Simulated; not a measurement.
# Bi4K4Na4, a composed functional: a self-consistent calculation at fixed positions

Program: an electronic-structure code (development build), plane waves with its own PAW datasets. The cell is a known structure type with other elements put in, at an estimated volume, with no exact symmetry. It was generated, and needn't be a real material.

## Input

Lengths are in Å, energies in eV and positions fractional. Keys for the starting density, mixing and convergence are left out.

```yaml
crystal:
  lattice:
    - [8.3021297, -0.02433749, 0.02236055]
    - [-0.01466382, 5.05539305, -0.02299962]
    - [0.02431261, -0.04150584, 9.08599034]
  atoms:
    - { symbol: Bi, position: [0.315211, 0.282243, 0.881214] }
    - { symbol: Bi, position: [0.230648, 0.85387, 0.399814] }
    - { symbol: Bi, position: [0.766848, 0.247692, 0.632629] }
    - { symbol: Bi, position: [0.697984, 0.750483, 0.08522] }
    - { symbol: K, position: [0.024296, 0.222686, 0.179458] }
    - { symbol: K, position: [0.483802, 0.748138, 0.660679] }
    - { symbol: K, position: [0.513709, 0.229856, 0.319351] }
    - { symbol: K, position: [0.037629, 0.717893, 0.808217] }
    - { symbol: Na, position: [0.118651, 0.25419, 0.567645] }
    - { symbol: Na, position: [0.369081, 0.764585, 0.124269] }
    - { symbol: Na, position: [0.652267, 0.258089, 0.929366] }
    - { symbol: Na, position: [0.862008, 0.762295, 0.41739] }
kpoints:
  mp_grid: { grid: [2, 4, 2], shift: [0.0, 0.0, 0.5] }
magnetization:
  spin_polarized: false
scf:
  occupations: { method: fermi_dirac }
  lower_state_search: "off"
hamiltonian:
  pseudopotentials: { kind: paw }
  xc: { exchange: b88, correlation: pbe }
basis:
  ecutwfc: 420
```

## Result

- Free energy: -61888.0600 eV per cell, -5157.3383 eV per atom (its zero depends on the PAW datasets)
- Energy extrapolated to zero smearing: -61887.8579 eV per cell
- Valence electrons: 132
- k-points at the start of the run: 8
- Spin: not polarised

Electrons near each atom are the smooth valence density's integral over a sphere (radii in Å: Bi 1.40, K 1.40, Na 1.40). The spheres may overlap, only waves up to 11 Å⁻¹ are summed, and the values aren't ionic charges.

| Atom | Electrons |
|---|---|
| Bi 1 | 12.91 |
| Bi 2 | 13.04 |
| Bi 3 | 12.93 |
| Bi 4 | 12.95 |
| K 5 | 7.86 |
| K 6 | 7.89 |
| K 7 | 7.89 |
| K 8 | 7.87 |
| Na 9 | 8.41 |
| Na 10 | 8.44 |
| Na 11 | 8.47 |
| Na 12 | 8.29 |

Long-wave Fourier components of the smooth valence density, as its integral over the cell times exp(-iG·r), in electrons:

| h k l | d, Å | Re | Im |
|---|---|---|---|
| 0 0 1 | 9.086 | -1.25 | 1.17 |
| 1 0 0 | 8.302 | -5.99 | -1.40 |
| 1 0 1 | 6.145 | -17.3 | 5.04 |
| 1 0 -1 | 6.112 | -12.0 | 2.96 |
| 0 1 0 | 5.055 | 6.38 | -2.12 |
| 0 0 2 | 4.543 | 5.97 | -1.62 |
| 0 1 -1 | 4.435 | -25.9 | 8.95 |
| 0 1 1 | 4.401 | 10.6 | -9.91 |
| 1 -1 0 | 4.329 | -1.18 | -3.46 |
| 1 1 0 | 4.307 | 2.63 | -5.37 |
| 2 0 0 | 4.151 | -15.7 | -3.30 |
| 1 0 2 | 3.994 | 18.4 | 5.54 |
| 1 0 -2 | 3.976 | -18.5 | 3.88 |
| 1 -1 1 | 3.924 | 8.53 | -0.33 |

This state isn't known to be the ground state.
